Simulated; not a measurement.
# As4Se2, PBE: a self-consistent calculation at fixed positions

Program: an electronic-structure code (development build), plane waves with its own PAW datasets. The cell is disordered. It was generated, and needn't be a real material.

## Input

Lengths are in Å, energies in eV and positions fractional. Keys for the starting density, mixing and convergence are left out.

```yaml
crystal:
  lattice:
    - [4.237708, -0.561355, -0.263759]
    - [-0.19326, 5.127734, -0.200803]
    - [-1.009926, 0.735939, 6.402587]
  atoms:
    - { symbol: As, position: [0.569236, 0.030707, 0.228677] }
    - { symbol: As, position: [0.399676, 0.984276, 0.643258] }
    - { symbol: As, position: [0.986919, 0.231258, 0.9035] }
    - { symbol: As, position: [0.174679, 0.380112, 0.333088] }
    - { symbol: Se, position: [0.584202, 0.596423, 0.979511] }
    - { symbol: Se, position: [0.798557, 0.631631, 0.54792] }
kpoints:
  mp_grid: { grid: [5, 4, 3], shift: [0.5, 0.5, 0.5] }
magnetization:
  spin_polarized: false
scf:
  occupations: { method: fermi_dirac }
  lower_state_search: "off"
hamiltonian:
  pseudopotentials: { kind: paw }
  xc: pbe
basis:
  ecutwfc: 420
```

## Result

- Free energy: -30360.3270 eV per cell, -5060.0545 eV per atom (its zero depends on the PAW datasets)
- Energy extrapolated to zero smearing: -30360.2580 eV per cell
- Valence electrons: 92
- k-points at the start of the run: 30
- Spin: not polarised

Electrons near each atom are the smooth valence density's integral over a sphere (radii in Å: As 1.40, Se 1.40). The spheres may overlap, only waves up to 11 Å⁻¹ are summed, and the values aren't ionic charges.

| Atom | Electrons |
|---|---|
| As 1 | 13.66 |
| As 2 | 13.66 |
| As 3 | 13.63 |
| As 4 | 13.68 |
| Se 5 | 14.76 |
| Se 6 | 14.77 |

Long-wave Fourier components of the smooth valence density, as its integral over the cell times exp(-iG·r), in electrons:

| h k l | d, Å | Re | Im |
|---|---|---|---|
| 0 0 1 | 6.345 | -1.67 | -0.65 |
| 0 1 0 | 5.059 | -3.21 | -4.57 |
| 1 0 0 | 4.121 | -10.3 | 7.11 |
| 0 1 1 | 4.043 | -9.61 | -6.24 |
| 0 1 -1 | 3.873 | 4.56 | -10.1 |
| 1 0 -1 | 3.864 | 0.54 | 0.86 |
| 1 -1 0 | 3.463 | 1.14 | 9.04 |
| 1 -1 -1 | 3.357 | -3.34 | 13.9 |
| 0 0 2 | 3.172 | 6.17 | 2.30 |
| 1 0 1 | 3.155 | -6.03 | 9.23 |
| 1 1 0 | 2.981 | -28.0 | -21.5 |
| 1 1 -1 | 2.847 | 1.62 | -18.5 |
| 1 0 -2 | 2.831 | -1.30 | -3.27 |
| 1 -1 1 | 2.798 | 19.2 | 19.3 |

This state isn't known to be the ground state.
